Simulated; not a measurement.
# Np2O4, PBEsol: a self-consistent calculation at fixed positions

Program: an electronic-structure code (development build), plane waves with its own PAW datasets. The cell is a known structure type with other elements put in, at an estimated volume. It was generated, and needn't be a real material.

## Input

Lengths are in Å, energies in eV and positions fractional. Keys for the starting density, mixing and convergence are left out.

```yaml
crystal:
  lattice:
    - [4.849281, 0.0, 0.0]
    - [0.0, 4.904411, 0.0]
    - [0.0, 0.0, 3.392118]
  atoms:
    - { symbol: Np, position: [0.0, 0.0, 0.0] }
    - { symbol: Np, position: [0.5, 0.5, 0.5] }
    - { symbol: O, position: [0.29, 0.31, 0.0] }
    - { symbol: O, position: [0.71, 0.69, 0.0] }
    - { symbol: O, position: [0.79, 0.19, 0.5] }
    - { symbol: O, position: [0.21, 0.81, 0.5] }
kpoints:
  mp_grid: { grid: [4, 4, 5], shift: [0.5, 0.5, 0.5] }
magnetization:
  spin_polarized: false
scf:
  occupations: { method: fermi_dirac }
  lower_state_search: "off"
hamiltonian:
  pseudopotentials: { kind: paw }
  xc: pbesol
basis:
  ecutwfc: 420
```

## Result

- Free energy: -31002.0555 eV per cell, -5167.0093 eV per atom (its zero depends on the PAW datasets)
- Energy extrapolated to zero smearing: -31001.7370 eV per cell
- Valence electrons: 54
- k-points at the start of the run: 12
- Spin: not polarised

Electrons near each atom are the smooth valence density's integral over a sphere (radii in Å: Np 1.40, O 0.95). The spheres may overlap, only waves up to 11 Å⁻¹ are summed, and the values aren't ionic charges.

| Atom | Electrons |
|---|---|
| Np 1 | 12.64 |
| Np 2 | 12.64 |
| O 3 | 5.80 |
| O 4 | 5.80 |
| O 5 | 5.80 |
| O 6 | 5.80 |

Long-wave Fourier components of the smooth valence density, as the integral over the cell of the density times exp(-iG·r), in electrons:

| h k l | d, Å | Re | Im |
|---|---|---|---|
| 1 1 0 | 3.448 | 17.4 | 0.00 |
| 1 -1 0 | 3.448 | 17.4 | 0.00 |
| 0 1 1 | 2.790 | 5.38 | 0.00 |
| 0 1 -1 | 2.790 | 5.38 | 0.00 |
| 1 0 1 | 2.780 | 7.38 | 0.00 |
| 1 0 -1 | 2.780 | 7.38 | 0.00 |
| 0 2 0 | 2.452 | -1.77 | 0.00 |
| 2 0 0 | 2.425 | -4.07 | 0.00 |
| 1 1 1 | 2.418 | -13.6 | 0.00 |
| 1 1 -1 | 2.418 | -13.6 | 0.00 |
| 1 -1 1 | 2.418 | 13.6 | 0.00 |
| 1 -1 -1 | 2.418 | 13.6 | 0.00 |
| 1 2 0 | 2.188 | 9.02 | 0.00 |
| 1 -2 0 | 2.188 | -9.02 | 0.00 |

This state isn't known to be the ground state.
